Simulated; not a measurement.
# Ce3Pd3Mg3, a composed functional: a self-consistent calculation at fixed positions

Program: an electronic-structure code (development build), plane waves with its own PAW datasets. The cell is strained, with displaced atoms. It was generated, and needn't be a real material.

## Input

Lengths are in Å, energies in eV and positions fractional. Keys for the starting density, mixing and convergence are left out.

```yaml
crystal:
  lattice:
    - [3.927564, 6.443523, 0.296383]
    - [-4.054135, 6.516599, 0.072706]
    - [0.119628, 0.113967, 4.198287]
  atoms:
    - { symbol: Ce, position: [0.589476, 0.41693, 0.487785] }
    - { symbol: Ce, position: [0.398899, 0.025296, 0.484972] }
    - { symbol: Ce, position: [0.994451, 0.601129, 0.486737] }
    - { symbol: Pd, position: [0.989195, 0.026242, 0.541163] }
    - { symbol: Mg, position: [0.263993, 0.734281, 0.99724] }
    - { symbol: Mg, position: [0.731394, 0.020157, 0.006408] }
    - { symbol: Mg, position: [0.003223, 0.218512, 0.025177] }
    - { symbol: Pd, position: [0.324951, 0.319884, 0.914433] }
    - { symbol: Pd, position: [0.66888, 0.675185, 0.014494] }
kpoints:
  mp_grid: { grid: [3, 3, 4], shift: [0.5, 0.5, 0.0] }
magnetization:
  spin_polarized: false
scf:
  occupations: { method: gaussian, width: 0.0144 }
  lower_state_search: "off"
hamiltonian:
  pseudopotentials: { kind: paw }
  xc:
    exchange: { pbe: { weight: 1.0, kappa: 0.696, mu: 0.2253 } }
    correlation: lda
basis:
  ecutwfc: 420
```

## Result

- Free energy: -46826.0824 eV per cell, -5202.8980 eV per atom (its zero depends on the PAW datasets)
- Energy extrapolated to zero smearing: -46826.0805 eV per cell
- Valence electrons: 120
- k-points at the start of the run: 19
- Spin: not polarised

Electrons near each atom are the smooth valence density's integral over a sphere (radii in Å: Ce 1.40, Pd 1.40, Mg 1.40). The spheres may overlap, only waves up to 11 Å⁻¹ are summed, and the values aren't ionic charges.

| Atom | Electrons |
|---|---|
| Ce 1 | 9.35 |
| Ce 2 | 9.38 |
| Ce 3 | 9.30 |
| Pd 4 | 17.36 |
| Mg 5 | 8.96 |
| Mg 6 | 9.04 |
| Mg 7 | 9.10 |
| Pd 8 | 17.38 |
| Pd 9 | 17.31 |

Long-wave Fourier components of the smooth valence density, as its integral over the cell times exp(-iG·r), in electrons:

| h k l | d, Å | Re | Im |
|---|---|---|---|
| 0 1 0 | 6.852 | 5.15 | -4.60 |
| 1 0 0 | 6.723 | 1.91 | 0.38 |
| 1 1 0 | 6.472 | 1.12 | -1.39 |
| 0 0 1 | 4.188 | 15.9 | 6.48 |
| 1 -1 0 | 3.985 | 26.8 | 5.55 |
| 1 2 0 | 3.829 | 23.5 | -0.47 |
| 2 1 0 | 3.761 | 25.7 | -2.78 |
| 1 0 1 | 3.686 | -7.39 | 0.61 |
| 1 1 1 | 3.610 | -20.8 | -0.57 |
| 0 1 -1 | 3.605 | -17.6 | 2.53 |
| 0 1 1 | 3.543 | -4.67 | 3.83 |
| 1 0 -1 | 3.437 | -21.3 | 0.43 |
| 1 1 -1 | 3.429 | -6.77 | -1.06 |
| 0 2 0 | 3.426 | -0.89 | -13.3 |

This state isn't known to be the ground state.
